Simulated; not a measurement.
# LaWSn3, PBEsol +U with spin-orbit coupling: a self-consistent calculation at fixed positions

Program: an electronic-structure code (development build), plane waves with its own PAW datasets. The cell is a known structure type with other elements put in, at an estimated volume. It was generated, and needn't be a real material.

## Input

Lengths are in Å, energies in eV and positions fractional. Keys for the starting density, mixing and convergence are left out.

```yaml
crystal:
  lattice:
    - [0.0, 4.75593944, 0.0]
    - [4.75593944, 0.0, 0.0]
    - [2.37796972, 2.37796972, -5.43164041]
  atoms:
    - { symbol: La, position: [0.0, 0.0, 0.0] }
    - { symbol: W, position: [0.6636, 0.6636, 0.6728], spin: 1, spin_axis: [0.0, 1.0, 0.0] }
    - { symbol: Sn, position: [0.43307, 0.43307, 0.13386] }
    - { symbol: Sn, position: [0.75686, 0.25686, 0.48628] }
    - { symbol: Sn, position: [0.25686, 0.75686, 0.48628] }
kpoints:
  mp_grid: { grid: [4, 4, 4], shift: [0.0, 0.0, 0.5] }
magnetization:
  noncollinear: true
  spin_orbit: true
scf:
  occupations: { method: cold, width: 0.0114 }
hamiltonian:
  pseudopotentials: { kind: paw_fr }
  xc: pbesol
  hubbard:
    projectors: all-electron-ortho-atomic
    sites: [{ species: W, l: d, u_eff: 2.26 }]
basis:
  ecutwfc: 420
```

## Result

- Free energy: -34300.0396 eV per cell, -6860.0079 eV per atom (its zero depends on the PAW datasets)
- Energy extrapolated to zero smearing: -34300.0396 eV per cell
- Valence electrons: 67
- k-points at the start of the run: 64 (the crystal's symmetry wasn't imposed)
- Spin: spinor wavefunctions, with every site's spin moment under 0.01 μB

Electrons near each atom are the smooth valence density's integral over a sphere (radii in Å: La 1.40, W 1.40, Sn 1.40). The spheres may overlap, only waves up to 11 Å⁻¹ are summed, and the values aren't ionic charges.

| Atom | Electrons |
|---|---|
| La 1 | 8.15 |
| W 2 | 12.72 |
| Sn 3 | 12.52 |
| Sn 4 | 12.52 |
| Sn 5 | 12.52 |

Eigenvalues of the Hubbard occupation matrices (spin and orbital together):

- W 2 5d: 0.42 0.42 0.45 0.45 0.54 0.54 0.66 0.66 0.67 0.67

Long-wave Fourier components of the smooth valence density, as its integral over the cell times exp(-iG·r), in electrons:

| h k l | d, Å | Re | Im |
|---|---|---|---|
| 0 0 1 | 5.432 | -12.9 | -0.52 |
| 0 1 0 | 4.357 | -8.44 | 4.50 |
| 0 1 1 | 4.357 | -8.44 | -4.50 |
| 1 0 0 | 4.357 | -8.44 | 4.50 |
| 1 0 1 | 4.357 | -8.44 | -4.50 |
| 1 1 1 | 3.363 | 4.07 | 0.00 |
| 1 -1 0 | 3.363 | 4.07 | 0.00 |
| 0 1 2 | 2.881 | 8.25 | 7.14 |
| 0 1 -1 | 2.881 | 8.25 | -7.14 |
| 1 0 2 | 2.881 | 8.25 | 7.14 |
| 1 0 -1 | 2.881 | 8.25 | -7.14 |
| 1 1 0 | 2.859 | 21.1 | -1.61 |
| 1 1 2 | 2.859 | 21.1 | 1.61 |
| 1 -1 1 | 2.859 | 21.1 | 1.61 |

This state isn't known to be the ground state.
